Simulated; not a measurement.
# PtF6Zn, a composed functional: a self-consistent calculation at fixed positions

Program: an electronic-structure code (development build), plane waves with its own PAW datasets. The cell is disordered. It was generated, and needn't be a real material.

## Input

Lengths are in Å, energies in eV and positions fractional. Keys for the starting density, mixing and convergence are left out.

```yaml
crystal:
  lattice:
    - [4.139094, -1.254118, 0.55105]
    - [0.608666, 4.946537, -0.541984]
    - [-0.260367, 0.048162, 4.898643]
  atoms:
    - { symbol: Pt, position: [0.68422, 0.523663, 0.626527] }
    - { symbol: F, position: [0.410126, 0.568037, 0.149223] }
    - { symbol: F, position: [0.459541, 0.975949, 0.660862] }
    - { symbol: F, position: [0.091506, 0.736827, 0.988884] }
    - { symbol: F, position: [0.26165, 0.203342, 0.955192] }
    - { symbol: F, position: [0.140536, 0.877841, 0.380048] }
    - { symbol: F, position: [0.921825, 0.078634, 0.683024] }
    - { symbol: Zn, position: [0.711016, 0.044491, 0.169083] }
kpoints:
  mp_grid: { grid: [4, 4, 4], shift: [0.0, 0.0, 0.5] }
magnetization:
  spin_polarized: false
scf:
  occupations: { method: gaussian, width: 0.0663 }
  lower_state_search: "off"
hamiltonian:
  pseudopotentials: { kind: paw }
  xc: { exchange: { rpbe: 0.64, slater: 0.36 }, correlation: pbe }
basis:
  ecutwfc: 420
```

## Result

- Free energy: -20471.0431 eV per cell, -2558.8804 eV per atom (its zero depends on the PAW datasets)
- Energy extrapolated to zero smearing: -20471.0288 eV per cell
- Valence electrons: 72
- k-points at the start of the run: 32
- Spin: not polarised

Electrons near each atom are the smooth valence density's integral over a sphere (radii in Å: Pt 1.40, F 0.96, Zn 1.40). The spheres may overlap, only waves up to 11 Å⁻¹ are summed, and the values aren't ionic charges.

| Atom | Electrons |
|---|---|
| Pt 1 | 16.20 |
| F 2 | 6.48 |
| F 3 | 6.48 |
| F 4 | 6.48 |
| F 5 | 6.48 |
| F 6 | 6.47 |
| F 7 | 6.50 |
| Zn 8 | 10.44 |

Long-wave Fourier components of the smooth valence density, as the integral over the cell of the density times exp(-iG·r), in electrons:

| h k l | d, Å | Re | Im |
|---|---|---|---|
| 0 1 0 | 4.908 | 7.21 | 4.66 |
| 0 0 1 | 4.871 | 0.38 | 5.48 |
| 1 0 0 | 4.280 | -4.87 | 5.58 |
| 0 1 -1 | 3.631 | -1.59 | 2.02 |
| 1 -1 0 | 3.550 | 4.08 | -5.97 |
| 1 0 1 | 3.307 | -3.07 | -10.8 |
| 0 1 1 | 3.307 | 6.31 | -7.19 |
| 1 0 -1 | 3.131 | 6.80 | -10.5 |
| 1 -1 1 | 3.037 | 9.21 | 13.8 |
| 1 1 0 | 2.977 | 11.4 | -0.52 |
| 1 -1 -1 | 2.726 | -9.72 | 3.55 |
| 1 1 -1 | 2.561 | -18.9 | 21.2 |
| 1 1 1 | 2.520 | 10.4 | 8.63 |
| 0 2 0 | 2.454 | 16.5 | -11.4 |

This state isn't known to be the ground state.
